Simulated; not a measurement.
# AgCrSe2, a composed functional: a self-consistent calculation at fixed positions

Program: an electronic-structure code (development build), plane waves with its own PAW datasets. The cell is a known structure type with other elements put in, at an estimated volume. It was generated, and needn't be a real material.

## Input

Lengths are in Å, energies in eV and positions fractional. Keys for the starting density, mixing and convergence are left out.

```yaml
crystal:
  lattice:
    - [1.83792, 3.183363, 0.0]
    - [-1.83792, 3.183363, 0.0]
    - [0.0, -2.122242, 7.175318]
  atoms:
    - { symbol: Ag, position: [0.156, 0.156, 0.468] }
    - { symbol: Cr, position: [0.0, 0.0, 0.0] }
    - { symbol: Se, position: [0.2713, 0.2713, 0.8139] }
    - { symbol: Se, position: [0.7341, 0.7341, 0.2023] }
kpoints:
  mp_grid: { grid: [3, 3, 2], shift: [0, 0, 0] }
magnetization:
  spin_polarized: false
scf:
  occupations: { method: fermi_dirac }
hamiltonian:
  pseudopotentials: { kind: paw }
  xc: { preset: r2scan0, exx: 0.186 }
basis:
  ecutwfc: 500
```

## Result

The hybrid ran on the mesh above. Its free energy and density were then corrected to a 6×6×3 mesh, by adding the change that an r2SCAN run showed between the two meshes.

- Free energy: -21939.4615 eV per cell, -5484.8654 eV per atom (its zero depends on the PAW datasets)
- Valence electrons: 65
- k-points at the start of the run: 8
- Spin: not polarised

Electrons near each atom are the smooth valence density's integral over a sphere (radii in Å: Ag 1.40, Cr 1.40, Se 1.40). The spheres may overlap, only waves up to 11 Å⁻¹ are summed, and the values aren't ionic charges.

| Atom | Electrons |
|---|---|
| Ag 1 | 17.97 |
| Cr 2 | 13.25 |
| Se 3 | 15.20 |
| Se 4 | 15.14 |

Long-wave Fourier components of the smooth valence density, as its integral over the cell times exp(-iG·r), in electrons:

| h k l | d, Å | Re | Im |
|---|---|---|---|
| 0 0 1 | 7.175 | 5.85 | -4.00 |
| 0 0 2 | 3.588 | 4.99 | 7.40 |
| 0 1 0 | 3.149 | 14.2 | -10.8 |
| 1 0 0 | 3.149 | 14.2 | -10.8 |
| 1 1 -1 | 3.149 | 14.2 | 10.8 |
| 0 1 -1 | 3.053 | -16.9 | 11.1 |
| 1 0 -1 | 3.053 | -16.9 | 11.1 |
| 1 1 0 | 3.053 | -16.9 | -11.1 |
| 0 1 1 | 2.740 | 18.5 | 7.08 |
| 1 0 1 | 2.740 | 18.5 | 7.08 |
| 1 1 -2 | 2.740 | 18.5 | -7.08 |
| 0 1 -2 | 2.560 | -0.24 | -11.9 |
| 1 0 -2 | 2.560 | -0.24 | -11.9 |
| 1 1 1 | 2.560 | -0.30 | 11.9 |

This state isn't known to be the ground state.
